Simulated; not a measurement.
# Pb4O4H2I2, LDA: a self-consistent calculation at fixed positions

Program: an electronic-structure code (development build), plane waves with its own PAW datasets. The cell is strained, with displaced atoms. It was generated, and needn't be a real material.

## Input

Lengths are in Å, energies in eV and positions fractional. Keys for the starting density, mixing and convergence are left out.

```yaml
crystal:
  lattice:
    - [-0.018159, 4.010342, 0.018245]
    - [6.942612, -2.035553, 0.099369]
    - [3.274828, -0.054907, -8.926272]
  atoms:
    - { symbol: Pb, position: [0.657875, 0.302546, 0.459841] }
    - { symbol: Pb, position: [0.348513, 0.701349, 0.538532] }
    - { symbol: Pb, position: [0.665359, 0.328121, 0.85781] }
    - { symbol: Pb, position: [0.336232, 0.669355, 0.140876] }
    - { symbol: O, position: [0.755979, 0.495637, 0.614849] }
    - { symbol: O, position: [0.247621, 0.50554, 0.385982] }
    - { symbol: O, position: [0.738908, 0.47661, 0.175152] }
    - { symbol: O, position: [0.256821, 0.519686, 0.827721] }
    - { symbol: H, position: [0.692761, 0.382719, 0.113087] }
    - { symbol: H, position: [0.310841, 0.620161, 0.879139] }
    - { symbol: I, position: [0.496136, 0.986297, 0.766386] }
    - { symbol: I, position: [0.512191, 0.019183, 0.233206] }
kpoints:
  mp_grid: { grid: [5, 3, 2], shift: [0.5, 0.5, 0.5] }
magnetization:
  spin_polarized: false
scf:
  occupations: { method: fermi_dirac }
  lower_state_search: "off"
hamiltonian:
  pseudopotentials: { kind: paw }
  xc: lda
basis:
  ecutwfc: 420
```

## Result

- Free energy: -63372.7204 eV per cell, -5281.0600 eV per atom (its zero depends on the PAW datasets)
- Energy extrapolated to zero smearing: -63372.7203 eV per cell
- Valence electrons: 116
- k-points at the start of the run: 15
- Spin: not polarised

Electrons near each atom are the smooth valence density's integral over a sphere (radii in Å: Pb 1.40, O 0.95, H 0.66, I 1.40). The spheres may overlap, only waves up to 11 Å⁻¹ are summed, and the values aren't ionic charges.

| Atom | Electrons |
|---|---|
| Pb 1 | 11.97 |
| Pb 2 | 11.96 |
| Pb 3 | 12.06 |
| Pb 4 | 12.04 |
| O 5 | 5.60 |
| O 6 | 5.60 |
| O 7 | 5.75 |
| O 8 | 5.79 |
| H 9 | 0.95 |
| H 10 | 1.04 |
| I 11 | 15.21 |
| I 12 | 15.20 |

Long-wave Fourier components of the smooth valence density, as its integral over the cell times exp(-iG·r), in electrons:

| h k l | d, Å | Re | Im |
|---|---|---|---|
| 0 0 1 | 8.976 | -7.45 | -0.05 |
| 0 1 0 | 6.547 | -12.9 | -0.60 |
| 0 1 1 | 6.386 | 11.2 | -0.02 |
| 0 1 -1 | 4.614 | 0.47 | -0.43 |
| 0 0 2 | 4.488 | -16.7 | 0.19 |
| 0 1 2 | 4.448 | -1.10 | 0.62 |
| 1 -1 0 | 3.840 | -46.9 | 0.44 |
| 1 0 0 | 3.829 | -45.0 | 0.87 |
| 1 -1 -1 | 3.673 | -2.14 | 0.25 |
| 1 0 1 | 3.639 | -3.31 | -0.03 |
| 0 2 1 | 3.465 | -3.62 | -0.38 |
| 1 0 -1 | 3.415 | 4.54 | -0.32 |
| 1 -1 1 | 3.403 | 5.85 | -0.07 |
| 0 2 0 | 3.273 | 18.0 | -0.42 |

This state isn't known to be the ground state.
